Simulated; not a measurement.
# Br6N6Hf6, PBE: a self-consistent calculation at fixed positions

Program: an electronic-structure code (development build), plane waves with its own PAW datasets. The cell is a slab in vacuum. It was generated, and needn't be a real material.

## Input

Lengths are in Å, energies in eV and positions fractional. Keys for the starting density, mixing and convergence are left out.

```yaml
crystal:
  lattice:
    - [4.026055, 0.0, 0.0]
    - [0.037122, 9.158401, 0.0]
    - [0.0, 0.0, 26.63302251]
  atoms:
    - { symbol: Br, position: [0.26694, 0.323344, 0.32911748] }
    - { symbol: Br, position: [0.207497, 0.177912, 0.45347582] }
    - { symbol: Br, position: [0.158226, 0.014311, 0.57252821] }
    - { symbol: Br, position: [0.706431, 0.50938, 0.42998236] }
    - { symbol: Br, position: [0.659658, 0.366338, 0.55137839] }
    - { symbol: Br, position: [0.633424, 0.215231, 0.67088252] }
    - { symbol: "N", position: [0.217375, 0.853849, 0.40481446] }
    - { symbol: "N", position: [0.180119, 0.696986, 0.52517376] }
    - { symbol: "N", position: [0.132695, 0.550686, 0.64586178] }
    - { symbol: "N", position: [0.742821, 0.996929, 0.35194321] }
    - { symbol: "N", position: [0.716148, 0.842298, 0.47337438] }
    - { symbol: "N", position: [0.659959, 0.694363, 0.59572074] }
    - { symbol: Hf, position: [0.241743, 0.043393, 0.36002915] }
    - { symbol: Hf, position: [0.176121, 0.903225, 0.48290999] }
    - { symbol: Hf, position: [0.161087, 0.73953, 0.60510334] }
    - { symbol: Hf, position: [0.719084, 0.794882, 0.39906923] }
    - { symbol: Hf, position: [0.674218, 0.655651, 0.5153731] }
    - { symbol: Hf, position: [0.638181, 0.497874, 0.64023589] }
kpoints:
  mp_grid: { grid: [5, 2, 1], shift: [0.0, 0.5, 0.0] }
magnetization:
  spin_polarized: false
scf:
  occupations: { method: fermi_dirac }
hamiltonian:
  pseudopotentials: { kind: paw }
  xc: pbe
basis:
  ecutwfc: 420
```

## Result

- Free energy: -113355.0365 eV per cell, -6297.5020 eV per atom (its zero depends on the PAW datasets)
- Energy extrapolated to zero smearing: -113355.0364 eV per cell
- Valence electrons: 228
- k-points at the start of the run: 5
- Spin: not polarised

Electrons near each atom are the smooth valence density's integral over a sphere (radii in Å: Br 1.40, N 1.02, Hf 1.40). The spheres may overlap, only waves up to 11 Å⁻¹ are summed, and the values aren't ionic charges.

| Atom | Electrons |
|---|---|
| Br 1 | 6.07 |
| Br 2 | 6.13 |
| Br 3 | 6.19 |
| Br 4 | 6.14 |
| Br 5 | 6.12 |
| Br 6 | 6.07 |
| N 7 | 5.13 |
| N 8 | 5.10 |
| N 9 | 5.02 |
| N 10 | 4.93 |
| N 11 | 5.24 |
| N 12 | 5.12 |
| Hf 13 | 24.17 |
| Hf 14 | 24.44 |
| Hf 15 | 24.45 |
| Hf 16 | 24.36 |
| Hf 17 | 24.47 |
| Hf 18 | 24.15 |

Long-wave Fourier components of the smooth valence density, as the integral over the cell of the density times exp(-iG·r), in electrons:

| h k l | d, Å | Re | Im |
|---|---|---|---|
| 0 0 1 | 26.633 | -182 | 0.51 |
| 0 0 2 | 13.316 | 76.0 | -0.27 |
| 0 1 0 | 9.158 | 10.3 | 71.1 |
| 0 0 3 | 8.878 | 18.8 | -1.01 |
| 0 1 1 | 8.661 | -17.3 | -117 |
| 0 1 -1 | 8.661 | -2.91 | -19.1 |
| 0 1 2 | 7.546 | 18.2 | 122 |
| 0 1 -2 | 7.546 | -0.65 | -10.6 |
| 0 0 4 | 6.658 | -51.3 | 2.88 |
| 0 1 3 | 6.374 | -11.2 | -73.1 |
| 0 1 -3 | 6.374 | -0.43 | 13.2 |
| 0 1 4 | 5.385 | 0.14 | -2.38 |
| 0 1 -4 | 5.385 | 3.68 | -1.54 |
| 0 0 5 | 5.327 | 22.6 | -4.38 |

This state isn't known to be the ground state.
